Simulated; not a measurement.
# Os2Nd, PBEsol: a self-consistent calculation at fixed positions

Program: an electronic-structure code (development build), plane waves with its own PAW datasets. The cell is a known structure type with other elements put in, at an estimated volume. It was generated, and needn't be a real material.

## Input

Lengths are in Å, energies in eV and positions fractional. Keys for the starting density, mixing and convergence are left out.

```yaml
crystal:
  lattice:
    - [4.382125, 0.0, 0.0]
    - [-2.191062, 3.795032, 0.0]
    - [0.0, 0.0, 4.156428]
  atoms:
    - { symbol: Os, position: [0.3333, 0.6667, 0.5] }
    - { symbol: Os, position: [0.6666, 0.3333, 0.5] }
    - { symbol: Nd, position: [0.0, 0.0, 0.0] }
kpoints:
  mp_grid: { grid: [5, 5, 4], shift: [0.0, 0.0, 0.5] }
magnetization:
  spin_polarized: false
scf:
  occupations: { method: fermi_dirac }
  lower_state_search: "off"
hamiltonian:
  pseudopotentials: { kind: paw }
  xc: pbesol
basis:
  ecutwfc: 420
```

## Result

- Free energy: -29735.4951 eV per cell, -9911.8317 eV per atom (its zero depends on the PAW datasets)
- Energy extrapolated to zero smearing: -29735.2025 eV per cell
- Valence electrons: 46
- k-points at the start of the run: 18
- Spin: not polarised

Electrons near each atom are the smooth valence density's integral over a sphere (radii in Å: Os 1.40, Nd 1.40). The spheres may overlap, only waves up to 11 Å⁻¹ are summed, and the values aren't ionic charges.

| Atom | Electrons |
|---|---|
| Os 1 | 14.84 |
| Os 2 | 14.84 |
| Nd 3 | 11.44 |

Long-wave Fourier components of the smooth valence density, as the integral over the cell of the density times exp(-iG·r), in electrons:

| h k l | d, Å | Re | Im |
|---|---|---|---|
| 0 0 1 | 4.156 | -14.4 | 0.00 |
| 0 1 0 | 3.795 | -2.69 | 0.00 |
| 1 0 0 | 3.795 | -2.69 | 0.00 |
| 1 -1 0 | 3.795 | -2.69 | 0.00 |
| 0 1 1 | 2.803 | 14.3 | 0.00 |
| 0 1 -1 | 2.803 | 14.3 | 0.00 |
| 1 0 1 | 2.803 | 14.3 | 0.00 |
| 1 0 -1 | 2.803 | 14.3 | 0.00 |
| 1 -1 1 | 2.803 | 14.3 | 0.00 |
| 1 -1 -1 | 2.803 | 14.3 | 0.00 |
| 1 1 0 | 2.191 | 15.8 | 0.00 |
| 1 -2 0 | 2.191 | 15.8 | 0.00 |
| 2 -1 0 | 2.191 | 15.8 | 0.01 |
| 0 0 2 | 2.078 | 14.3 | 0.00 |

This state isn't known to be the ground state. Spin polarisation was switched off, and a magnetic state may lie much lower.
